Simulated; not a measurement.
# La2Co2AlC, r2SCAN: a self-consistent calculation at fixed positions

Program: an electronic-structure code (development build), plane waves with its own PAW datasets. The cell is strained, with displaced atoms. It was generated, and needn't be a real material.

## Input

Lengths are in Å, energies in eV and positions fractional. Keys for the starting density, mixing and convergence are left out.

```yaml
crystal:
  lattice:
    - [-2.209904, 3.139133, 4.584494]
    - [4.117071, -0.176262, -0.02075]
    - [1.952252, 3.095549, -4.673756]
  atoms:
    - { symbol: La, position: [0.17236, 0.657866, 0.828268] }
    - { symbol: La, position: [0.811665, 0.345197, 0.186323] }
    - { symbol: Co, position: [0.262616, 0.004166, 0.276147] }
    - { symbol: Co, position: [0.747298, 0.003105, 0.715604] }
    - { symbol: Al, position: [0.493549, 0.456623, 0.491045] }
    - { symbol: C, position: [0.034381, 0.046109, 0.972554] }
kpoints:
  mp_grid: { grid: [4, 5, 4], shift: [0.0, 0.0, 0.0] }
magnetization:
  spin_polarized: false
scf:
  occupations: { method: cold, width: 0.066 }
  lower_state_search: "off"
hamiltonian:
  pseudopotentials: { kind: paw }
  xc: r2scan
basis:
  ecutwfc: 500
```

## Result

- Free energy: -23585.1261 eV per cell, -3930.8543 eV per atom (its zero depends on the PAW datasets)
- Energy extrapolated to zero smearing: -23585.1263 eV per cell
- Valence electrons: 63
- k-points at the start of the run: 42
- Spin: not polarised

Electrons near each atom are the smooth valence density's integral over a sphere (radii in Å: La 1.40, Co 1.39, Al 1.40, C 1.06). The spheres may overlap, only waves up to 11 Å⁻¹ are summed, and the values aren't ionic charges.

| Atom | Electrons |
|---|---|
| La 1 | 8.35 |
| La 2 | 8.21 |
| Co 3 | 17.31 |
| Co 4 | 17.25 |
| Al 5 | 2.28 |
| C 6 | 4.29 |

Long-wave Fourier components of the smooth valence density, as its integral over the cell times exp(-iG·r), in electrons:

| h k l | d, Å | Re | Im |
|---|---|---|---|
| 0 0 1 | 5.228 | 2.21 | 0.05 |
| 1 0 0 | 5.088 | 6.38 | -0.48 |
| 1 0 -1 | 4.617 | 25.5 | -3.82 |
| 1 -1 -1 | 3.768 | 26.3 | -1.19 |
| 0 1 0 | 3.736 | 23.5 | -1.69 |
| 1 -1 0 | 3.567 | -7.76 | -0.65 |
| 0 1 1 | 3.301 | -11.0 | 0.44 |
| 1 0 1 | 3.108 | -13.5 | 0.15 |
| 0 1 -1 | 2.832 | 1.57 | -0.53 |
| 2 -1 -1 | 2.814 | 10.1 | -0.13 |
| 1 0 -2 | 2.791 | -13.0 | -1.43 |
| 2 0 -1 | 2.727 | -2.66 | -2.30 |
| 1 -1 -2 | 2.717 | -0.63 | 0.52 |
| 1 1 0 | 2.654 | 4.17 | -0.70 |

This state isn't known to be the ground state.
